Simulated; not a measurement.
# Ca2Au2Bi, a composed functional: a self-consistent calculation at fixed positions

Program: an electronic-structure code (development build), plane waves with its own PAW datasets. The cell is a crystal's, with a point defect. It was generated, and needn't be a real material.

## Input

Lengths are in Å, energies in eV and positions fractional. Keys for the starting density, mixing and convergence are left out.

```yaml
crystal:
  lattice:
    - [-6.928337, 3.435438, 3.457087]
    - [3.444709, -0.004733, 3.4229]
    - [3.461309, 3.451051, -0.021333]
  atoms:
    - { symbol: Ca, position: [0.973597, 0.981157, 0.944869] }
    - { symbol: Ca, position: [0.500808, 0.484721, 0.422183] }
    - { symbol: Au, position: [0.099572, 0.425635, 0.343287] }
    - { symbol: Au, position: [0.658464, 0.986826, 0.775128] }
    - { symbol: Bi, position: [0.291543, 0.74071, 0.765363] }
kpoints:
  mp_grid: { grid: [3, 4, 4], shift: [0.0, 0.5, 0.0] }
magnetization:
  spin_polarized: false
scf:
  occupations: { method: fermi_dirac }
  lower_state_search: "off"
hamiltonian:
  pseudopotentials: { kind: paw }
  xc: { exchange: { rpbe: 0.84, b88: 0.16 }, correlation: pbe }
basis:
  ecutwfc: 420
```

## Result

- Free energy: -42396.4569 eV per cell, -8479.2914 eV per atom (its zero depends on the PAW datasets)
- Energy extrapolated to zero smearing: -42396.4175 eV per cell
- Valence electrons: 73
- k-points at the start of the run: 24
- Spin: not polarised

Electrons near each atom are the smooth valence density's integral over a sphere (radii in Å: Ca 1.40, Au 1.40, Bi 1.40). The spheres may overlap, only waves up to 11 Å⁻¹ are summed, and the values aren't ionic charges.

| Atom | Electrons |
|---|---|
| Ca 1 | 8.55 |
| Ca 2 | 8.47 |
| Au 3 | 17.83 |
| Au 4 | 17.92 |
| Bi 5 | 12.89 |

Long-wave Fourier components of the smooth valence density, as its integral over the cell times exp(-iG·r), in electrons:

| h k l | d, Å | Re | Im |
|---|---|---|---|
| 1 0 0 | 7.968 | 1.16 | -7.12 |
| 0 0 1 | 4.168 | -4.34 | 11.8 |
| 1 -1 -1 | 4.159 | 7.80 | 8.10 |
| 0 1 0 | 4.144 | 0.94 | 5.06 |
| 1 0 -1 | 4.000 | 13.9 | 21.2 |
| 2 0 0 | 3.984 | 3.03 | -19.3 |
| 1 -1 0 | 3.974 | -9.60 | 28.2 |
| 0 1 1 | 3.967 | 4.36 | 35.7 |
| 2 -1 -1 | 3.458 | -4.84 | -9.71 |
| 1 0 1 | 3.448 | -4.95 | -7.20 |
| 1 1 0 | 3.437 | 0.15 | 12.9 |
| 2 0 -1 | 3.179 | -0.15 | 23.3 |
| 2 -1 0 | 3.164 | 0.17 | 10.1 |
| 1 1 1 | 3.150 | -0.14 | 11.3 |

This state isn't known to be the ground state.
